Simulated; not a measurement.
# H8N4Na3, r2SCAN: a self-consistent calculation at fixed positions

Program: an electronic-structure code (development build), plane waves with its own PAW datasets. The cell is a crystal's, with a point defect. It was generated, and needn't be a real material.

## Input

Lengths are in Å, energies in eV and positions fractional. Keys for the starting density, mixing and convergence are left out.

```yaml
crystal:
  lattice:
    - [-4.086345, -0.037002, 3.896623]
    - [4.264079, 0.026482, 4.093936]
    - [0.125954, 5.185066, 3.988457]
  atoms:
    - { symbol: H, position: [0.322569, 0.407855, 0.903982] }
    - { symbol: H, position: [0.314278, 0.238622, 0.102877] }
    - { symbol: H, position: [0.597453, 0.684454, 0.094119] }
    - { symbol: H, position: [0.769172, 0.70818, 0.878859] }
    - { symbol: H, position: [0.416568, 0.850307, 0.614199] }
    - { symbol: H, position: [0.451927, 0.003656, 0.39585] }
    - { symbol: H, position: [0.142389, 0.583642, 0.381815] }
    - { symbol: H, position: [0.967126, 0.543087, 0.610522] }
    - { symbol: "N", position: [0.237713, 0.242475, 0.987176] }
    - { symbol: "N", position: [0.766685, 0.756719, 0.002443] }
    - { symbol: "N", position: [0.499033, 0.992402, 0.519361] }
    - { symbol: "N", position: [0.967107, 0.473536, 0.511258] }
    - { symbol: Na, position: [0.14782, 0.146134, 0.699762] }
    - { symbol: Na, position: [0.890886, 0.39344, 0.183225] }
    - { symbol: Na, position: [0.603263, 0.116856, 0.802705] }
kpoints:
  mp_grid: { grid: [4, 4, 4], shift: [0.5, 0.5, 0.0] }
magnetization:
  spin_polarized: false
scf:
  occupations: { method: fermi_dirac }
  lower_state_search: "off"
hamiltonian:
  pseudopotentials: { kind: paw }
  xc: r2scan
basis:
  ecutwfc: 500
```

## Result

- Free energy: -6129.5957 eV per cell, -408.6397 eV per atom (its zero depends on the PAW datasets)
- Energy extrapolated to zero smearing: -6129.4956 eV per cell
- Valence electrons: 55
- k-points at the start of the run: 32
- Spin: not polarised

Electrons near each atom are the smooth valence density's integral over a sphere (radii in Å: H 0.66, N 1.02, Na 1.40). The spheres may overlap, only waves up to 11 Å⁻¹ are summed, and the values aren't ionic charges.

| Atom | Electrons |
|---|---|
| H 1 | 1.32 |
| H 2 | 1.02 |
| H 3 | 1.36 |
| H 4 | 1.10 |
| H 5 | 1.63 |
| H 6 | 1.18 |
| H 7 | 1.11 |
| H 8 | 1.21 |
| N 9 | 5.40 |
| N 10 | 5.46 |
| N 11 | 5.57 |
| N 12 | 5.39 |
| Na 13 | 8.45 |
| Na 14 | 8.41 |
| Na 15 | 8.47 |

Long-wave Fourier components of the smooth valence density, as its integral over the cell times exp(-iG·r), in electrons:

| h k l | d, Å | Re | Im |
|---|---|---|---|
| 0 0 1 | 5.190 | 3.40 | 8.97 |
| 0 1 1 | 5.151 | 3.92 | 13.5 |
| 0 1 0 | 5.115 | 3.82 | -15.5 |
| 1 0 0 | 4.982 | 4.04 | 3.29 |
| 1 0 1 | 4.931 | 4.94 | -1.66 |
| 1 -1 0 | 4.172 | -7.34 | -0.87 |
| 1 1 1 | 3.992 | -7.04 | 0.84 |
| 1 -1 -1 | 3.275 | 11.1 | -6.14 |
| 1 -1 1 | 3.228 | 12.0 | 5.69 |
| 1 1 0 | 3.169 | -22.1 | -8.01 |
| 1 1 2 | 3.159 | -26.6 | 5.28 |
| 0 1 2 | 2.996 | -6.42 | 14.4 |
| 0 1 -1 | 2.975 | -7.56 | -14.7 |
| 1 0 -1 | 2.966 | -5.61 | 10.2 |

This state isn't known to be the ground state.
